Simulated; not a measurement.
# SNCH, a composed functional: a self-consistent calculation at fixed positions

Program: an electronic-structure code (development build), plane waves with its own PAW datasets. The system is an isolated atom, molecule or cluster in a periodic box.

## Input

Lengths are in Å, energies in eV and positions fractional. Keys for the starting density, mixing and convergence are left out.

```yaml
crystal:
  lattice:
    - [10.58632, 0.0, 0.0]
    - [0.0, 11.20297, 0.0]
    - [0.0, 0.0, 9.520493]
  atoms:
    - { symbol: S, position: [0.400063925, 0.371800642, 0.512352617] }
    - { symbol: "N", position: [0.470037073, 0.492054789, 0.454670874] }
    - { symbol: C, position: [0.558174305, 0.548146291, 0.545329126], spin: 2.0 }
    - { symbol: H, position: [0.599936075, 0.628199358, 0.494962064] }
kpoints:
  mp_grid: { grid: [1, 1, 1], shift: [0, 0, 0] }
magnetization:
  spin_polarized: true
scf:
  occupations: { method: gaussian, width: 0.0234 }
hamiltonian:
  pseudopotentials: { kind: paw }
  xc:
    exchange: pbe
    correlation: pbe
    exx: { coeff: 0.472, omega: 0.262 }
basis:
  ecutwfc: 420
```

## Result

- Free energy: -1548.0189 eV per cell, -387.0047 eV per atom (its zero depends on the PAW datasets)
- Energy extrapolated to zero smearing: -1548.0189 eV per cell
- Valence electrons: 16
- k-points at the start of the run: 1
- Spin: collinear
- Total spin moment of the cell: about 0.0 μB

Electrons near each atom are the smooth valence density's integral over a sphere (radii in Å: S 1.32, N 1.02, C 1.06, H 0.66). The spheres may overlap, only waves up to 11 Å⁻¹ are summed, and the values aren't ionic charges. The spin moments are the program's own, from other spheres that don't overlap.

| Atom | Electrons | Spin moment, μB |
|---|---|---|
| S 1 | 5.53 | -0.24 |
| N 2 | 5.12 | -0.21 |
| C 3 | 3.95 | 0.26 |
| H 4 | 0.83 | 0.04 |

Long-wave Fourier components of the smooth valence density, as its integral over the cell times exp(-iG·r), in electrons:

| h k l | d, Å | Re | Im |
|---|---|---|---|
| 0 1 0 | 11.203 | -13.1 | -2.52 |
| 1 0 0 | 10.586 | -13.6 | -2.33 |
| 0 0 1 | 9.521 | -14.6 | 0.05 |
| 1 1 0 | 7.694 | 8.33 | 3.22 |
| 1 -1 0 | 7.694 | 14.3 | -0.32 |
| 0 1 1 | 7.255 | 11.8 | 2.41 |
| 0 1 -1 | 7.255 | 12.0 | 2.18 |
| 1 0 1 | 7.079 | 12.1 | 2.24 |
| 1 0 -1 | 7.079 | 12.8 | 2.01 |
| 1 1 1 | 5.984 | -7.07 | -3.43 |
| 1 1 -1 | 5.984 | -8.10 | -2.45 |
| 1 -1 1 | 5.984 | -12.8 | 0.30 |
| 1 -1 -1 | 5.984 | -13.3 | 0.28 |
| 0 2 0 | 5.601 | 7.00 | 2.33 |

This state isn't known to be the ground state.
